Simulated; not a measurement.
# K4P4Mn4, a composed functional: a self-consistent calculation at fixed positions

Program: an electronic-structure code (development build), plane waves with its own PAW datasets. The cell is a slab in vacuum. It was generated, and needn't be a real material.

## Input

Lengths are in Å, energies in eV and positions fractional. Keys for the starting density, mixing and convergence are left out.

```yaml
crystal:
  lattice:
    - [7.514009, 0.0, 0.0]
    - [-0.284375, 5.998897, 0.0]
    - [0.0, 0.0, 21.6929848]
  atoms:
    - { symbol: K, position: [0.632761, 0.395058, 0.40387855] }
    - { symbol: K, position: [0.599025, 0.851723, 0.52275503] }
    - { symbol: K, position: [0.381682, 0.877287, 0.39183174] }
    - { symbol: K, position: [0.339693, 0.393364, 0.52132214] }
    - { symbol: P, position: [0.19378, 0.359911, 0.39597336] }
    - { symbol: P, position: [0.160188, 0.91388, 0.54038444] }
    - { symbol: P, position: [0.843339, 0.891052, 0.40026799] }
    - { symbol: P, position: [0.783163, 0.405027, 0.52597944] }
    - { symbol: Mn, position: [0.998947, 0.627182, 0.46163213] }
    - { symbol: Mn, position: [0.028188, 0.113826, 0.60816826] }
    - { symbol: Mn, position: [0.004493, 0.116958, 0.45885702] }
    - { symbol: Mn, position: [0.938608, 0.610746, 0.59674076] }
kpoints:
  mp_grid: { grid: [3, 3, 1], shift: [0.0, 0.5, 0.0] }
magnetization:
  spin_polarized: false
scf:
  occupations: { method: fermi_dirac }
  lower_state_search: "off"
hamiltonian:
  pseudopotentials: { kind: paw }
  xc: { exchange: rpbe, correlation: lyp }
efield:
  axis: 3
  dipole_correction: true
basis:
  ecutwfc: 420
```

## Result

- Free energy: -24824.0726 eV per cell, -2068.6727 eV per atom (its zero depends on the PAW datasets)
- Energy extrapolated to zero smearing: -24823.6670 eV per cell
- Valence electrons: 116
- k-points at the start of the run: 5
- Spin: not polarised

Electrons near each atom are the smooth valence density's integral over a sphere (radii in Å: K 1.40, P 1.39, Mn 1.40). The spheres may overlap, only waves up to 11 Å⁻¹ are summed, and the values aren't ionic charges.

| Atom | Electrons |
|---|---|
| K 1 | 7.89 |
| K 2 | 7.87 |
| K 3 | 7.84 |
| K 4 | 7.91 |
| P 5 | 4.34 |
| P 6 | 4.62 |
| P 7 | 4.52 |
| P 8 | 4.51 |
| Mn 9 | 14.27 |
| Mn 10 | 14.15 |
| Mn 11 | 14.49 |
| Mn 12 | 14.14 |

Long-wave Fourier components of the smooth valence density, as its integral over the cell times exp(-iG·r), in electrons:

| h k l | d, Å | Re | Im |
|---|---|---|---|
| 0 0 1 | 21.693 | -102 | -1.48 |
| 0 0 2 | 10.847 | 65.8 | 2.86 |
| 1 0 0 | 7.506 | 40.4 | 1.04 |
| 0 0 3 | 7.231 | -23.6 | -4.48 |
| 1 0 1 | 7.093 | -36.8 | 11.4 |
| 1 0 -1 | 7.093 | -33.8 | -13.4 |
| 1 0 2 | 6.172 | 24.1 | -16.0 |
| 1 0 -2 | 6.172 | 20.1 | 17.7 |
| 0 1 0 | 5.999 | -0.94 | 1.56 |
| 0 1 1 | 5.782 | 2.09 | -1.66 |
| 0 1 -1 | 5.782 | 1.17 | -1.87 |
| 0 0 4 | 5.423 | -8.77 | 6.92 |
| 0 1 2 | 5.250 | -3.18 | 2.34 |
| 0 1 -2 | 5.250 | -3.13 | 1.98 |

This state isn't known to be the ground state.
